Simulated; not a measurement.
# Si2Cl6Ti, PBEsol: a self-consistent calculation at fixed positions

Program: an electronic-structure code (development build), plane waves with its own PAW datasets. The cell is a known structure type with other elements put in, at an estimated volume. It was generated, and needn't be a real material.

## Input

Lengths are in Å, energies in eV and positions fractional. Keys for the starting density, mixing and convergence are left out.

```yaml
crystal:
  lattice:
    - [0.0, 4.57966713, 4.57966713]
    - [4.57966713, 0.0, 4.57966713]
    - [4.57966713, 4.57966713, 0.0]
  atoms:
    - { symbol: Si, position: [0.25, 0.25, 0.25] }
    - { symbol: Si, position: [0.75, 0.75, 0.75] }
    - { symbol: Cl, position: [0.768, 0.232, 0.232] }
    - { symbol: Cl, position: [0.232, 0.768, 0.232] }
    - { symbol: Cl, position: [0.232, 0.768, 0.768] }
    - { symbol: Cl, position: [0.768, 0.232, 0.768] }
    - { symbol: Cl, position: [0.232, 0.232, 0.768] }
    - { symbol: Cl, position: [0.768, 0.768, 0.232] }
    - { symbol: Ti, position: [0.0, 0.0, 0.0] }
kpoints:
  mp_grid: { grid: [4, 4, 4], shift: [0.0, 0.0, 0.0] }
magnetization:
  spin_polarized: false
scf:
  occupations: { method: fermi_dirac }
  lower_state_search: "off"
hamiltonian:
  pseudopotentials: { kind: paw }
  xc: pbesol
basis:
  ecutwfc: 420
```

## Result

- Free energy: -10084.0141 eV per cell, -1120.4460 eV per atom (its zero depends on the PAW datasets)
- Energy extrapolated to zero smearing: -10083.8955 eV per cell
- Valence electrons: 62
- k-points at the start of the run: 8
- Spin: not polarised

Electrons near each atom are the smooth valence density's integral over a sphere (radii in Å: Si 1.40, Cl 1.28, Ti 1.40). The spheres may overlap, only waves up to 11 Å⁻¹ are summed, and the values aren't ionic charges.

| Atom | Electrons |
|---|---|
| Si 1 | 2.39 |
| Si 2 | 2.39 |
| Cl 3 | 6.30 |
| Cl 4 | 6.30 |
| Cl 5 | 6.30 |
| Cl 6 | 6.30 |
| Cl 7 | 6.30 |
| Cl 8 | 6.30 |
| Ti 9 | 12.57 |

Long-wave Fourier components of the smooth valence density, as its integral over the cell times exp(-iG·r), in electrons:

| h k l | d, Å | Re | Im |
|---|---|---|---|
| 0 0 1 | 5.288 | 13.7 | 0.00 |
| 0 1 0 | 5.288 | 13.7 | 0.00 |
| 1 0 0 | 5.288 | 13.7 | 0.00 |
| 1 1 1 | 5.288 | 13.7 | 0.00 |
| 0 1 1 | 4.580 | 16.0 | 0.00 |
| 1 0 1 | 4.580 | 16.0 | 0.00 |
| 1 1 0 | 4.580 | 16.0 | 0.00 |
| 0 1 -1 | 3.238 | 2.56 | 0.00 |
| 1 0 -1 | 3.238 | 2.56 | 0.00 |
| 1 1 2 | 3.238 | 2.56 | 0.00 |
| 1 2 1 | 3.238 | 2.56 | 0.00 |
| 1 -1 0 | 3.238 | 2.56 | 0.00 |
| 2 1 1 | 3.238 | 2.56 | 0.00 |
| 0 1 2 | 2.762 | 6.14 | 0.00 |

This state isn't known to be the ground state.
